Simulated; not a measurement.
# H4Ca7N4, BLYP: a self-consistent calculation at fixed positions

Program: an electronic-structure code (development build), plane waves with its own PAW datasets. The cell is a crystal's, with a point defect. It was generated, and needn't be a real material.

## Input

Lengths are in Å, energies in eV and positions fractional. Keys for the starting density, mixing and convergence are left out.

```yaml
crystal:
  lattice:
    - [-0.022659, 4.944645, 4.914333]
    - [4.961596, -0.036677, 4.928351]
    - [4.947626, 4.944693, -0.022707]
  atoms:
    - { symbol: H, position: [0.022904, 0.009654, 0.998604] }
    - { symbol: H, position: [0.485292, 0.999378, 0.015684] }
    - { symbol: H, position: [0.020157, 0.992594, 0.482146] }
    - { symbol: H, position: [0.996675, 0.467691, 0.039006] }
    - { symbol: Ca, position: [0.278168, 0.224849, 0.239038] }
    - { symbol: Ca, position: [0.230793, 0.728846, 0.773379] }
    - { symbol: Ca, position: [0.749811, 0.239466, 0.745959] }
    - { symbol: Ca, position: [0.776251, 0.247044, 0.232316] }
    - { symbol: Ca, position: [0.730293, 0.755361, 0.740102] }
    - { symbol: Ca, position: [0.268908, 0.732228, 0.225146] }
    - { symbol: Ca, position: [0.781471, 0.753314, 0.22671] }
    - { symbol: "N", position: [0.488638, 0.510227, 0.484573] }
    - { symbol: "N", position: [0.980108, 0.507481, 0.514518] }
    - { symbol: "N", position: [0.5036, 0.501773, 0.010435] }
    - { symbol: "N", position: [0.501982, 0.029038, 0.465732] }
kpoints:
  mp_grid: { grid: [3, 3, 3], shift: [0.5, 0.5, 0.5] }
magnetization:
  spin_polarized: false
scf:
  occupations: { method: fermi_dirac }
  lower_state_search: "off"
hamiltonian:
  pseudopotentials: { kind: paw }
  xc: blyp
basis:
  ecutwfc: 420
```

## Result

- Free energy: -14370.6323 eV per cell, -958.0422 eV per atom (its zero depends on the PAW datasets)
- Energy extrapolated to zero smearing: -14370.4884 eV per cell
- Valence electrons: 94
- k-points at the start of the run: 14
- Spin: not polarised

Electrons near each atom are the smooth valence density's integral over a sphere (radii in Å: H 0.66, Ca 1.40, N 1.02). The spheres may overlap, only waves up to 11 Å⁻¹ are summed, and the values aren't ionic charges.

| Atom | Electrons |
|---|---|
| H 1 | 0.66 |
| H 2 | 0.67 |
| H 3 | 0.67 |
| H 4 | 0.68 |
| Ca 5 | 8.64 |
| Ca 6 | 8.49 |
| Ca 7 | 8.51 |
| Ca 8 | 8.58 |
| Ca 9 | 8.62 |
| Ca 10 | 8.70 |
| Ca 11 | 8.57 |
| N 12 | 4.55 |
| N 13 | 4.59 |
| N 14 | 4.76 |
| N 15 | 4.61 |

Long-wave Fourier components of the smooth valence density, as the integral over the cell of the density times exp(-iG·r), in electrons:

| h k l | d, Å | Re | Im |
|---|---|---|---|
| 0 1 0 | 5.745 | -7.41 | 7.57 |
| 0 0 1 | 5.724 | -3.15 | -9.84 |
| 1 0 0 | 5.723 | -7.32 | 8.05 |
| 1 1 1 | 5.689 | 8.52 | 6.94 |
| 0 1 1 | 4.966 | -7.79 | 0.27 |
| 1 0 1 | 4.963 | -7.74 | -0.51 |
| 1 1 0 | 4.933 | 7.55 | 2.15 |
| 1 -1 0 | 3.523 | -6.61 | -0.10 |
| 0 1 -1 | 3.512 | 6.19 | 2.78 |
| 1 0 -1 | 3.503 | 6.52 | -2.69 |
| 1 1 2 | 3.497 | -5.95 | -0.39 |
| 1 2 1 | 3.496 | 6.14 | 3.97 |
| 2 1 1 | 3.486 | 5.94 | 3.46 |
| 1 -1 1 | 3.003 | 2.20 | -4.51 |

This state isn't known to be the ground state.
